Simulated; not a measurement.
# W2S2H2, BLYP: a self-consistent calculation at fixed positions

Program: an electronic-structure code (development build), plane waves with its own PAW datasets. The cell is a known structure type with other elements put in, at an estimated volume. It was generated, and needn't be a real material.

## Input

Lengths are in Å, energies in eV and positions fractional. Keys for the starting density, mixing and convergence are left out.

```yaml
crystal:
  lattice:
    - [-6.30710997, 0.0, 0.0]
    - [0.0, -2.87775019, 2.82467588]
    - [0.0, 2.87775019, 2.82467588]
  atoms:
    - { symbol: W, position: [0.5, 0.50166, 0.50166] }
    - { symbol: W, position: [0.0, 0.50166, 0.50166] }
    - { symbol: S, position: [0.25, 0.47534, 0.99876] }
    - { symbol: S, position: [0.75, 0.99876, 0.47534] }
    - { symbol: H, position: [0.75, 0.98349, 0.13309] }
    - { symbol: H, position: [0.25, 0.13309, 0.98349] }
kpoints:
  mp_grid: { grid: [3, 5, 5], shift: [0.0, 0.5, 0.5] }
magnetization:
  spin_polarized: false
scf:
  occupations: { method: fermi_dirac }
  lower_state_search: "off"
hamiltonian:
  pseudopotentials: { kind: paw }
  xc: blyp
basis:
  ecutwfc: 420
```

## Result

- Free energy: -22656.8057 eV per cell, -3776.1343 eV per atom (its zero depends on the PAW datasets)
- Energy extrapolated to zero smearing: -22656.6917 eV per cell
- Valence electrons: 42
- k-points at the start of the run: 18
- Spin: not polarised

Electrons near each atom are the smooth valence density's integral over a sphere (radii in Å: W 1.40, S 1.32, H 0.66). The spheres may overlap, only waves up to 11 Å⁻¹ are summed, and the values aren't ionic charges.

| Atom | Electrons |
|---|---|
| W 1 | 12.22 |
| W 2 | 12.22 |
| S 3 | 5.68 |
| S 4 | 5.68 |
| H 5 | 0.74 |
| H 6 | 0.74 |

Long-wave Fourier components of the smooth valence density, as its integral over the cell times exp(-iG·r), in electrons:

| h k l | d, Å | Re | Im |
|---|---|---|---|
| 0 0 1 | 4.032 | -17.8 | -0.82 |
| 0 1 0 | 4.032 | -17.8 | -0.82 |
| 1 0 1 | 3.397 | 1.12 | -6.35 |
| 1 0 -1 | 3.397 | -1.12 | -6.35 |
| 1 1 0 | 3.397 | -1.12 | 6.35 |
| 1 -1 0 | 3.397 | 1.12 | 6.35 |
| 2 0 0 | 3.154 | 8.57 | 0.00 |
| 0 1 -1 | 2.878 | 9.97 | 0.00 |
| 0 1 1 | 2.825 | 9.99 | -1.95 |
| 1 1 -1 | 2.618 | -1.57 | 0.00 |
| 1 -1 1 | 2.618 | 1.57 | 0.00 |
| 2 0 1 | 2.484 | -12.3 | 0.78 |
| 2 0 -1 | 2.484 | -12.3 | -0.78 |
| 2 1 0 | 2.484 | -12.3 | 0.78 |

This state isn't known to be the ground state.
